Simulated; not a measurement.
# Cl6Ga2, PBE: a self-consistent calculation at fixed positions

Program: an electronic-structure code (development build), plane waves with its own PAW datasets. The cell is strained, with displaced atoms. It was generated, and needn't be a real material.

## Input

Lengths are in Å, energies in eV and positions fractional. Keys for the starting density, mixing and convergence are left out.

```yaml
crystal:
  lattice:
    - [0.002957, 6.798992, 0.031193]
    - [5.941917, -3.396919, 0.012736]
    - [-1.877174, 3.372638, -5.637672]
  atoms:
    - { symbol: Cl, position: [0.726322, 0.001134, 6.2e-05] }
    - { symbol: Cl, position: [0.269514, 0.994758, 0.995075] }
    - { symbol: Cl, position: [0.303734, 0.177052, 0.576483] }
    - { symbol: Cl, position: [0.682929, 0.819944, 0.452781] }
    - { symbol: Cl, position: [0.17901, 0.547475, 0.199642] }
    - { symbol: Cl, position: [0.826329, 0.455936, 0.797085] }
    - { symbol: Ga, position: [0.343088, 0.893557, 0.226402] }
    - { symbol: Ga, position: [0.662896, 0.091792, 0.762127] }
kpoints:
  mp_grid: { grid: [3, 3, 3], shift: [0.0, 0.0, 0.0] }
magnetization:
  spin_polarized: false
scf:
  occupations: { method: fermi_dirac }
  lower_state_search: "off"
hamiltonian:
  pseudopotentials: { kind: paw }
  xc: pbe
basis:
  ecutwfc: 420
```

## Result

- Free energy: -14051.3713 eV per cell, -1756.4214 eV per atom (its zero depends on the PAW datasets)
- Energy extrapolated to zero smearing: -14051.3713 eV per cell
- Valence electrons: 68
- k-points at the start of the run: 14
- Spin: not polarised

Electrons near each atom are the smooth valence density's integral over a sphere (radii in Å: Cl 1.28, Ga 1.40). The spheres may overlap, only waves up to 11 Å⁻¹ are summed, and the values aren't ionic charges.

| Atom | Electrons |
|---|---|
| Cl 1 | 6.29 |
| Cl 2 | 6.26 |
| Cl 3 | 6.20 |
| Cl 4 | 6.32 |
| Cl 5 | 6.32 |
| Cl 6 | 6.25 |
| Ga 7 | 12.50 |
| Ga 8 | 12.62 |

Long-wave Fourier components of the smooth valence density, as its integral over the cell times exp(-iG·r), in electrons:

| h k l | d, Å | Re | Im |
|---|---|---|---|
| 0 0 1 | 5.644 | 6.71 | 1.33 |
| 0 1 0 | 5.631 | 23.5 | 1.13 |
| 1 0 0 | 5.577 | -12.8 | -0.09 |
| 1 -1 1 | 5.545 | -10.6 | 0.52 |
| 1 -1 0 | 4.873 | -21.9 | 1.53 |
| 1 0 1 | 4.840 | -21.1 | -0.69 |
| 0 1 -1 | 4.834 | -13.9 | -0.78 |
| 0 1 1 | 3.470 | 20.4 | 1.35 |
| 1 0 -1 | 3.442 | 21.7 | -1.02 |
| 1 1 0 | 3.425 | -9.45 | -0.37 |
| 1 -2 1 | 3.422 | -8.83 | 0.34 |
| 1 -1 2 | 3.416 | 22.4 | 0.21 |
| 2 -1 1 | 3.399 | 27.5 | -1.37 |
| 1 -1 -1 | 2.956 | -8.83 | -1.15 |

This state isn't known to be the ground state.
